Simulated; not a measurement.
# NaGa, a composed functional: a self-consistent calculation at fixed positions

Program: an electronic-structure code (development build), plane waves with its own PAW datasets. The cell is a known structure type with other elements put in, at an estimated volume. It was generated, and needn't be a real material.

## Input

Lengths are in Å, energies in eV and positions fractional. Keys for the starting density, mixing and convergence are left out.

```yaml
crystal:
  lattice:
    - [0.0, 2.74605, 2.74605]
    - [2.74605, 0.0, 2.74605]
    - [2.74605, 2.74605, 0.0]
  atoms:
    - { symbol: Na, position: [0.0, 0.0, 0.0] }
    - { symbol: Ga, position: [0.5, 0.5, 0.5] }
kpoints:
  mp_grid: { grid: [3, 3, 3], shift: [0, 0, 0] }
magnetization:
  spin_polarized: false
scf:
  occupations: { method: fermi_dirac, width: 0.0888 }
hamiltonian:
  pseudopotentials: { kind: paw }
  xc:
    exchange: pbe
    correlation: pbe
    exx: { coeff: 0.172, omega: 0.321 }
basis:
  ecutwfc: 420
```

## Result

The hybrid ran on the mesh above. Its free energy and density were then corrected to a 6×6×6 mesh, by adding the change that a PBE run showed between the two meshes.

- Free energy: -5268.8046 eV per cell, -2634.4023 eV per atom (its zero depends on the PAW datasets)
- Valence electrons: 22
- k-points at the start of the run: 4
- Spin: not polarised

Electrons near each atom are the smooth valence density's integral over a sphere (radii in Å: Na 1.40, Ga 1.40). The spheres may overlap, only waves up to 11 Å⁻¹ are summed, and the values aren't ionic charges.

| Atom | Electrons |
|---|---|
| Na 1 | 8.51 |
| Ga 2 | 11.80 |

Long-wave Fourier components of the smooth valence density, as its integral over the cell times exp(-iG·r), in electrons:

| h k l | d, Å | Re | Im |
|---|---|---|---|
| 0 0 1 | 3.171 | -2.52 | 0.00 |
| 0 1 0 | 3.171 | -2.52 | 0.00 |
| 1 0 0 | 3.171 | -2.52 | 0.00 |
| 1 1 1 | 3.171 | -2.52 | 0.00 |
| 0 1 1 | 2.746 | 14.9 | 0.00 |
| 1 0 1 | 2.746 | 14.9 | 0.00 |
| 1 1 0 | 2.746 | 14.9 | 0.00 |
| 0 1 -1 | 1.942 | 12.0 | 0.00 |
| 1 0 -1 | 1.942 | 12.0 | 0.00 |
| 1 1 2 | 1.942 | 12.0 | 0.00 |
| 1 -1 0 | 1.942 | 12.0 | 0.00 |
| 1 2 1 | 1.942 | 12.0 | 0.00 |
| 2 1 1 | 1.942 | 12.0 | 0.00 |
| 0 1 2 | 1.656 | -1.43 | 0.00 |

This state isn't known to be the ground state.
